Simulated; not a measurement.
# S2O4, PBE with spin-orbit coupling: a self-consistent calculation at fixed positions

Program: an electronic-structure code (development build), plane waves with its own PAW datasets. The cell is a known structure type with other elements put in, at an estimated volume, with no exact symmetry. It was generated, and needn't be a real material.

## Input

Lengths are in Å, energies in eV and positions fractional. Keys for the starting density, mixing and convergence are left out.

```yaml
crystal:
  lattice:
    - [-6.16860007, -0.10511874, 0.09372177]
    - [-0.09883504, -2.96427104, 3.15191976]
    - [0.0040328, 2.95326825, 3.14127477]
  atoms:
    - { symbol: S, position: [0.000278, 0.996987, 0.993051] }
    - { symbol: S, position: [0.487138, 0.498621, 0.521507] }
    - { symbol: O, position: [0.857758, 0.962338, 0.272887] }
    - { symbol: O, position: [0.160104, 0.273682, 0.975616] }
    - { symbol: O, position: [0.631313, 0.480377, 0.76549] }
    - { symbol: O, position: [0.351891, 0.770111, 0.46907] }
kpoints:
  mp_grid: { grid: [3, 4, 4], shift: [0.5, 0.0, 0.5] }
magnetization:
  noncollinear: true
  spin_orbit: true
scf:
  occupations: { method: cold, width: 0.1852 }
hamiltonian:
  pseudopotentials: { kind: paw_fr }
  xc: pbe
basis:
  ecutwfc: 420
```

## Result

- Free energy: -4069.4421 eV per cell, -678.2403 eV per atom (its zero depends on the PAW datasets)
- Energy extrapolated to zero smearing: -4069.4421 eV per cell
- Valence electrons: 36
- k-points at the start of the run: 24
- Spin: spinor wavefunctions, with every site's spin moment under 0.01 μB

Electrons near each atom are the smooth valence density's integral over a sphere (radii in Å: S 1.32, O 0.95). The spheres may overlap, only waves up to 11 Å⁻¹ are summed, and the values aren't ionic charges.

| Atom | Electrons |
|---|---|
| S 1 | 6.79 |
| S 2 | 8.30 |
| O 3 | 5.75 |
| O 4 | 5.64 |
| O 5 | 5.98 |
| O 6 | 5.91 |

Long-wave Fourier components of the smooth valence density, as its integral over the cell times exp(-iG·r), in electrons:

| h k l | d, Å | Re | Im |
|---|---|---|---|
| 1 0 0 | 6.164 | -0.66 | -1.16 |
| 0 1 0 | 4.315 | -0.24 | 0.59 |
| 0 0 1 | 4.303 | -0.24 | 0.46 |
| 1 1 0 | 3.614 | 10.9 | -3.70 |
| 1 0 -1 | 3.536 | 10.5 | 5.34 |
| 1 0 1 | 3.521 | 10.6 | -5.59 |
| 1 -1 0 | 3.461 | 11.8 | 4.52 |
| 0 1 1 | 3.146 | 5.82 | -18.0 |
| 2 0 0 | 3.082 | 0.45 | 0.55 |
| 0 1 -1 | 2.958 | -0.60 | 0.29 |
| 1 1 1 | 2.837 | -0.57 | 0.87 |
| 1 -1 -1 | 2.768 | 0.53 | -0.92 |
| 1 1 -1 | 2.703 | -12.7 | -0.42 |
| 1 -1 1 | 2.631 | 11.9 | 0.50 |

This state isn't known to be the ground state.
